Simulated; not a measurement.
# N2Rh4, PBE: a self-consistent calculation at fixed positions

Program: an electronic-structure code (development build), plane waves with its own PAW datasets. The cell is disordered. It was generated, and needn't be a real material.

## Input

Lengths are in Å, energies in eV and positions fractional. Keys for the starting density, mixing and convergence are left out.

```yaml
crystal:
  lattice:
    - [4.009791, -0.037706, -0.008773]
    - [-0.549126, 3.657663, 0.142574]
    - [-0.955898, 0.381825, 4.351792]
  atoms:
    - { symbol: "N", position: [0.290054, 0.119049, 0.956623] }
    - { symbol: "N", position: [0.611582, 0.485502, 0.996772] }
    - { symbol: Rh, position: [0.746126, 0.029839, 0.882438] }
    - { symbol: Rh, position: [0.132673, 0.6172, 0.815575] }
    - { symbol: Rh, position: [0.903678, 0.256271, 0.384624] }
    - { symbol: Rh, position: [0.459163, 0.642093, 0.404174] }
kpoints:
  mp_grid: { grid: [5, 5, 4], shift: [0.0, 0.0, 0.0] }
magnetization:
  spin_polarized: false
scf:
  occupations: { method: fermi_dirac }
  lower_state_search: "off"
hamiltonian:
  pseudopotentials: { kind: paw }
  xc: pbe
basis:
  ecutwfc: 420
```

## Result

- Free energy: -26370.6891 eV per cell, -4395.1149 eV per atom (its zero depends on the PAW datasets)
- Energy extrapolated to zero smearing: -26370.5805 eV per cell
- Valence electrons: 78
- k-points at the start of the run: 51
- Spin: not polarised

Electrons near each atom are the smooth valence density's integral over a sphere (radii in Å: N 1.02, Rh 1.40). The spheres may overlap, only waves up to 11 Å⁻¹ are summed, and the values aren't ionic charges.

| Atom | Electrons |
|---|---|
| N 1 | 5.01 |
| N 2 | 5.09 |
| Rh 3 | 17.30 |
| Rh 4 | 17.21 |
| Rh 5 | 16.85 |
| Rh 6 | 16.56 |

Long-wave Fourier components of the smooth valence density, as its integral over the cell times exp(-iG·r), in electrons:

| h k l | d, Å | Re | Im |
|---|---|---|---|
| 0 0 1 | 4.332 | 1.98 | 5.92 |
| 1 0 0 | 3.882 | 2.49 | 6.05 |
| 0 1 0 | 3.627 | -6.16 | 0.39 |
| 1 0 -1 | 3.224 | -2.03 | -4.99 |
| 0 1 1 | 2.968 | 2.54 | 4.50 |
| 1 -1 0 | 2.839 | -10.6 | 23.4 |
| 1 -1 -1 | 2.691 | -4.41 | -2.13 |
| 1 0 1 | 2.643 | 4.21 | 6.72 |
| 0 1 -1 | 2.626 | 14.6 | -3.84 |
| 1 1 0 | 2.494 | 13.3 | 1.87 |
| 1 1 -1 | 2.202 | 11.4 | 20.5 |
| 0 0 2 | 2.166 | 3.45 | 28.6 |
| 1 -1 1 | 2.149 | 2.16 | -14.2 |
| 1 1 1 | 2.124 | -24.6 | 8.36 |

This state isn't known to be the ground state.
